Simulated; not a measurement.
# B4Ir4Sb2, PBE: a self-consistent calculation at fixed positions

Program: an electronic-structure code (development build), plane waves with its own PAW datasets. The cell is a known structure type with other elements put in, then strained and with its atoms displaced. It was generated, and needn't be a real material.

## Input

Lengths are in Å, energies in eV and positions fractional. Keys for the starting density, mixing and convergence are left out.

```yaml
crystal:
  lattice:
    - [-0.048537, 4.584264, 2.976809]
    - [0.040701, -4.537809, 2.904639]
    - [5.185998, -0.074194, -2.947677]
  atoms:
    - { symbol: B, position: [0.68576, 0.79824, 0.240724] }
    - { symbol: B, position: [0.071717, 0.457852, 0.251049] }
    - { symbol: B, position: [0.31183, 0.189737, 0.763184] }
    - { symbol: B, position: [0.95368, 0.547473, 0.733564] }
    - { symbol: Ir, position: [0.752001, 0.49792, 0.979835] }
    - { symbol: Ir, position: [0.00246, 0.752303, 0.509879] }
    - { symbol: Ir, position: [0.252586, 0.492872, 0.007216] }
    - { symbol: Ir, position: [0.99494, 0.238328, 0.486261] }
    - { symbol: Sb, position: [0.36164, 0.123099, 0.262646] }
    - { symbol: Sb, position: [0.610815, 0.839015, 0.74892] }
kpoints:
  mp_grid: { grid: [4, 4, 4], shift: [0.0, 0.0, 0.5] }
magnetization:
  spin_polarized: false
scf:
  occupations: { method: fermi_dirac }
  lower_state_search: "off"
hamiltonian:
  pseudopotentials: { kind: paw }
  xc: pbe
basis:
  ecutwfc: 420
```

## Result

- Free energy: -61333.1379 eV per cell, -6133.3138 eV per atom (its zero depends on the PAW datasets)
- Energy extrapolated to zero smearing: -61333.0763 eV per cell
- Valence electrons: 110
- k-points at the start of the run: 32
- Spin: not polarised

Electrons near each atom are the smooth valence density's integral over a sphere (radii in Å: B 1.15, Ir 1.40, Sb 1.40). The spheres may overlap, only waves up to 11 Å⁻¹ are summed, and the values aren't ionic charges.

| Atom | Electrons |
|---|---|
| B 1 | 3.33 |
| B 2 | 3.33 |
| B 3 | 3.34 |
| B 4 | 3.49 |
| Ir 5 | 16.52 |
| Ir 6 | 16.62 |
| Ir 7 | 16.64 |
| Ir 8 | 16.57 |
| Sb 9 | 12.94 |
| Sb 10 | 12.96 |

Long-wave Fourier components of the smooth valence density, as its integral over the cell times exp(-iG·r), in electrons:

| h k l | d, Å | Re | Im |
|---|---|---|---|
| 0 0 1 | 5.181 | -1.02 | 0.83 |
| 1 -1 0 | 4.560 | 3.16 | 0.00 |
| 1 0 -1 | 4.510 | -10.2 | 1.78 |
| 1 0 0 | 4.465 | 12.5 | -1.48 |
| 0 1 0 | 4.450 | -13.5 | 1.08 |
| 0 1 -1 | 4.421 | -10.9 | 2.66 |
| 1 -1 -1 | 3.457 | 11.7 | 0.53 |
| 1 -1 1 | 3.390 | -11.1 | 1.17 |
| 1 1 -1 | 2.940 | -3.03 | -0.19 |
| 1 0 -2 | 2.855 | 31.0 | 1.56 |
| 0 1 1 | 2.836 | -32.6 | -2.46 |
| 1 0 1 | 2.821 | -30.3 | -0.94 |
| 0 1 -2 | 2.813 | -30.4 | -1.59 |
| 2 -1 -1 | 2.641 | 3.75 | -2.13 |

This state isn't known to be the ground state.
